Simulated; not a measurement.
# Cd3Nb, a composed functional: a self-consistent calculation at fixed positions

Program: an electronic-structure code (development build), plane waves with its own PAW datasets. The cell is a known structure type with other elements put in, at an estimated volume. It was generated, and needn't be a real material.

## Input

Lengths are in Å, energies in eV and positions fractional. Keys for the starting density, mixing and convergence are left out.

```yaml
crystal:
  lattice:
    - [4.350807, 0.0, 0.0]
    - [0.0, 4.350807, 0.0]
    - [0.0, 0.0, 4.244281]
  atoms:
    - { symbol: Cd, position: [0.0, 0.5, 0.5] }
    - { symbol: Cd, position: [0.5, 0.0, 0.5] }
    - { symbol: Cd, position: [0.5, 0.5, 0.0] }
    - { symbol: Nb, position: [0.0, 0.0, 0.0] }
kpoints:
  mp_grid: { grid: [3, 3, 3], shift: [0, 0, 0] }
magnetization:
  spin_polarized: false
scf:
  occupations: { method: fermi_dirac }
hamiltonian:
  pseudopotentials: { kind: paw }
  xc:
    exchange: pbe
    correlation: pbe
    exx: [{ coeff: 0.261, omega: 0.901 }, { coeff: 0.079 }]
basis:
  ecutwfc: 420
```

## Result

The hybrid ran on the mesh above. Its free energy and density were then corrected to a 4×4×4 mesh, by adding the change that a PBE run showed between the two meshes.

- Free energy: -29327.3756 eV per cell, -7331.8439 eV per atom (its zero depends on the PAW datasets)
- Valence electrons: 73
- k-points at the start of the run: 6
- Spin: not polarised

Electrons near each atom are the smooth valence density's integral over a sphere (radii in Å: Cd 1.40, Nb 1.40). The spheres may overlap, only waves up to 11 Å⁻¹ are summed, and the values aren't ionic charges.

| Atom | Electrons |
|---|---|
| Cd 1 | 18.87 |
| Cd 2 | 18.87 |
| Cd 3 | 18.86 |
| Nb 4 | 11.06 |

Long-wave Fourier components of the smooth valence density, as its integral over the cell times exp(-iG·r), in electrons:

| h k l | d, Å | Re | Im |
|---|---|---|---|
| 0 1 0 | 4.351 | -7.00 | 0.00 |
| 1 0 0 | 4.351 | -7.00 | 0.00 |
| 0 0 1 | 4.244 | -7.00 | 0.00 |
| 1 1 0 | 3.076 | -6.88 | 0.00 |
| 1 -1 0 | 3.076 | -6.88 | 0.00 |
| 0 1 1 | 3.038 | -6.87 | 0.00 |
| 0 1 -1 | 3.038 | -6.87 | 0.00 |
| 1 0 1 | 3.038 | -6.87 | 0.00 |
| 1 0 -1 | 3.038 | -6.87 | 0.00 |
| 1 1 1 | 2.491 | 40.1 | 0.00 |
| 1 1 -1 | 2.491 | 40.1 | 0.00 |
| 1 -1 1 | 2.491 | 40.1 | 0.00 |
| 1 -1 -1 | 2.491 | 40.1 | 0.00 |
| 0 2 0 | 2.175 | 34.8 | 0.00 |

This state isn't known to be the ground state.
